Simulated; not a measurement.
# MnS2, HSE06: a self-consistent calculation at fixed positions

Program: an electronic-structure code (development build), plane waves with its own PAW datasets. The cell is a known structure type with other elements put in, at an estimated volume. It was generated, and needn't be a real material.

## Input

Lengths are in Å, energies in eV and positions fractional. Keys for the starting density, mixing and convergence are left out.

```yaml
crystal:
  lattice:
    - [3.378177, 0.0, 0.0]
    - [-1.689088, 2.925587, 0.0]
    - [0.0, 0.0, 5.44384]
  atoms:
    - { symbol: Mn, position: [0.0, 0.0, 0.0], spin: 4.5 }
    - { symbol: S, position: [0.3333, 0.6667, 0.2492] }
    - { symbol: S, position: [0.6667, 0.3333, 0.7508] }
kpoints:
  mp_grid: { grid: [4, 4, 2], shift: [0, 0, 0] }
magnetization:
  spin_polarized: true
scf:
  occupations: { method: fermi_dirac, width: 0.0121 }
hamiltonian:
  pseudopotentials: { kind: paw }
  xc: hse06
basis:
  ecutwfc: 420
```

## Result

The hybrid ran on the mesh above. Its free energy and density were then corrected to a 6×6×4 mesh, by adding the change that a PBE run showed between the two meshes.

- Free energy: -5704.7027 eV per cell, -1901.5676 eV per atom (its zero depends on the PAW datasets)
- Valence electrons: 27
- k-points at the start of the run: 14
- Spin: collinear
- Total spin moment of the cell: about 3.1 μB

Electrons near each atom are the smooth valence density's integral over a sphere (radii in Å: Mn 1.40, S 1.32). The spheres may overlap, only waves up to 11 Å⁻¹ are summed, and the values aren't ionic charges. The spin moments are the program's own, from other spheres that don't overlap.

| Atom | Electrons | Spin moment, μB |
|---|---|---|
| Mn 1 | 14.55 | 3.51 |
| S 2 | 5.32 | -0.29 |
| S 3 | 5.32 | -0.29 |

Long-wave Fourier components of the smooth valence density, as the integral over the cell of the density times exp(-iG·r), in electrons:

| h k l | d, Å | Re | Im |
|---|---|---|---|
| 0 0 1 | 5.444 | 13.1 | 0.00 |
| 0 1 0 | 2.926 | 7.62 | 0.00 |
| 1 0 0 | 2.926 | 7.62 | 0.00 |
| 1 -1 0 | 2.926 | 7.63 | 0.00 |
| 0 0 2 | 2.722 | 5.37 | 0.00 |
| 0 1 1 | 2.577 | 12.5 | 0.00 |
| 0 1 -1 | 2.577 | 5.93 | 0.00 |
| 1 0 1 | 2.577 | 5.93 | 0.00 |
| 1 0 -1 | 2.577 | 12.5 | 0.00 |
| 1 -1 1 | 2.577 | 12.5 | 0.00 |
| 1 -1 -1 | 2.577 | 5.94 | 0.00 |
| 0 1 2 | 1.993 | 8.28 | 0.00 |
| 0 1 -2 | 1.993 | 8.13 | 0.00 |
| 1 0 2 | 1.993 | 8.13 | 0.00 |

This state isn't known to be the ground state. The atoms' spin moments are those before the correction to the finer mesh.
